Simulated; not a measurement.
# Mg6Rb4, ωPBEh: a self-consistent calculation at fixed positions

Program: an electronic-structure code (development build), plane waves with its own PAW datasets. The cell is a known structure type with other elements put in, at an estimated volume. It was generated, and needn't be a real material.

## Input

Lengths are in Å, energies in eV and positions fractional. Keys for the starting density, mixing and convergence are left out.

```yaml
crystal:
  lattice:
    - [7.005614, 0.0, 0.0]
    - [0.0, 7.005614, 0.0]
    - [0.0, 0.0, 7.005614]
  atoms:
    - { symbol: Mg, position: [0.0, 0.5, 0.5] }
    - { symbol: Mg, position: [0.0, 0.5, 0.0] }
    - { symbol: Mg, position: [0.5, 0.0, 0.5] }
    - { symbol: Mg, position: [0.0, 0.0, 0.5] }
    - { symbol: Mg, position: [0.5, 0.0, 0.0] }
    - { symbol: Mg, position: [0.5, 0.5, 0.0] }
    - { symbol: Rb, position: [0.25, 0.25, 0.25] }
    - { symbol: Rb, position: [0.25, 0.75, 0.75] }
    - { symbol: Rb, position: [0.75, 0.75, 0.25] }
    - { symbol: Rb, position: [0.75, 0.25, 0.75] }
kpoints:
  mp_grid: { grid: [2, 2, 2], shift: [0, 0, 0] }
magnetization:
  spin_polarized: false
scf:
  occupations: { method: fermi_dirac, width: 0.0104 }
hamiltonian:
  pseudopotentials: { kind: paw }
  xc: wpbeh
basis:
  ecutwfc: 420
```

## Result

The hybrid ran on the mesh above. Its free energy and density were then corrected to a 3×3×3 mesh, by adding the change that a PBE run showed between the two meshes.

- Free energy: -24612.0251 eV per cell, -2461.2025 eV per atom (its zero depends on the PAW datasets)
- Valence electrons: 96
- k-points at the start of the run: 4
- Spin: not polarised

Electrons near each atom are the smooth valence density's integral over a sphere (radii in Å: Mg 1.40, Rb 1.40). The spheres may overlap, only waves up to 11 Å⁻¹ are summed, and the values aren't ionic charges.

| Atom | Electrons |
|---|---|
| Mg 1 | 8.88 |
| Mg 2 | 8.88 |
| Mg 3 | 8.88 |
| Mg 4 | 8.88 |
| Mg 5 | 8.88 |
| Mg 6 | 8.88 |
| Rb 7 | 7.57 |
| Rb 8 | 7.57 |
| Rb 9 | 7.57 |
| Rb 10 | 7.57 |

Long-wave Fourier components of the smooth valence density, as its integral over the cell times exp(-iG·r), in electrons:

| h k l | d, Å | Re | Im |
|---|---|---|---|
| 0 1 1 | 4.954 | -17.2 | 0.00 |
| 0 1 -1 | 4.954 | -17.2 | 0.00 |
| 1 0 1 | 4.954 | -17.2 | 0.00 |
| 1 0 -1 | 4.954 | -17.2 | 0.00 |
| 1 1 0 | 4.954 | -17.2 | 0.00 |
| 1 -1 0 | 4.954 | -17.2 | 0.00 |
| 1 1 1 | 4.045 | 0.00 | 21.9 |
| 1 1 -1 | 4.045 | 0.00 | -21.9 |
| 1 -1 1 | 4.045 | 0.00 | -21.9 |
| 1 -1 -1 | 4.045 | 0.00 | 21.9 |
| 0 0 2 | 3.503 | 25.3 | 0.00 |
| 0 2 0 | 3.503 | 25.3 | 0.00 |
| 2 0 0 | 3.503 | 25.3 | 0.00 |
| 1 1 2 | 2.860 | -13.6 | 0.00 |

This state isn't known to be the ground state.
